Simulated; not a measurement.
# Sb2Tm6Fe, PBE: a self-consistent calculation at fixed positions

Program: an electronic-structure code (development build), plane waves with its own PAW datasets. The cell matches entry 1531863 of the Crystallography Open Database, at 0.990 times its volume per atom.

## Input

Lengths are in Å, energies in eV and positions fractional. Keys for the starting density, mixing and convergence are left out.

```yaml
crystal:
  lattice:
    - [7.970478, 0.0, 0.0]
    - [-3.985239, 6.902641, 0.0]
    - [0.0, 0.0, 4.100356]
  atoms:
    - { symbol: Sb, position: [0.3333, 0.6667, 0.0] }
    - { symbol: Sb, position: [0.6667, 0.3333, 0.0] }
    - { symbol: Tm, position: [0.242, 0.0, 0.0] }
    - { symbol: Tm, position: [0.758, 0.758, 0.0] }
    - { symbol: Tm, position: [0.0, 0.242, 0.0] }
    - { symbol: Tm, position: [0.597, 0.0, 0.5] }
    - { symbol: Tm, position: [0.403, 0.403, 0.5] }
    - { symbol: Tm, position: [0.0, 0.597, 0.5] }
    - { symbol: Fe, position: [0.0, 0.0, 0.5] }
kpoints:
  mp_grid: { grid: [3, 3, 5], shift: [0.0, 0.0, 0.5] }
magnetization:
  spin_polarized: false
scf:
  occupations: { method: fermi_dirac }
  lower_state_search: "off"
hamiltonian:
  pseudopotentials: { kind: paw }
  xc: pbe
basis:
  ecutwfc: 420
```

## Result

- Free energy: -94922.1233 eV per cell, -10546.9026 eV per atom (its zero depends on the PAW datasets)
- Energy extrapolated to zero smearing: -94921.0322 eV per cell
- Valence electrons: 184
- k-points at the start of the run: 12
- Spin: not polarised

Electrons near each atom are the smooth valence density's integral over a sphere (radii in Å: Sb 1.40, Tm 1.40, Fe 1.40). The spheres may overlap, only waves up to 11 Å⁻¹ are summed, and the values aren't ionic charges.

| Atom | Electrons |
|---|---|
| Sb 1 | 13.38 |
| Sb 2 | 13.38 |
| Tm 3 | 20.96 |
| Tm 4 | 20.96 |
| Tm 5 | 20.96 |
| Tm 6 | 20.89 |
| Tm 7 | 20.89 |
| Tm 8 | 20.89 |
| Fe 9 | 15.59 |

Long-wave Fourier components of the smooth valence density, as its integral over the cell times exp(-iG·r), in electrons:

| h k l | d, Å | Re | Im |
|---|---|---|---|
| 0 1 0 | 6.903 | 11.4 | 0.00 |
| 1 0 0 | 6.903 | 11.4 | 0.00 |
| 1 -1 0 | 6.903 | 11.3 | 0.00 |
| 0 0 1 | 4.100 | 8.87 | 0.00 |
| 1 1 0 | 3.985 | -4.55 | 3.38 |
| 1 -2 0 | 3.985 | -4.55 | 3.38 |
| 2 -1 0 | 3.985 | -4.55 | -3.38 |
| 0 1 1 | 3.525 | 7.23 | 0.00 |
| 0 1 -1 | 3.525 | 7.23 | 0.00 |
| 1 0 1 | 3.525 | 7.23 | 0.00 |
| 1 0 -1 | 3.525 | 7.23 | 0.00 |
| 1 -1 1 | 3.525 | 7.22 | 0.00 |
| 1 -1 -1 | 3.525 | 7.22 | 0.00 |
| 0 2 0 | 3.451 | 14.3 | 0.00 |

This state isn't known to be the ground state.
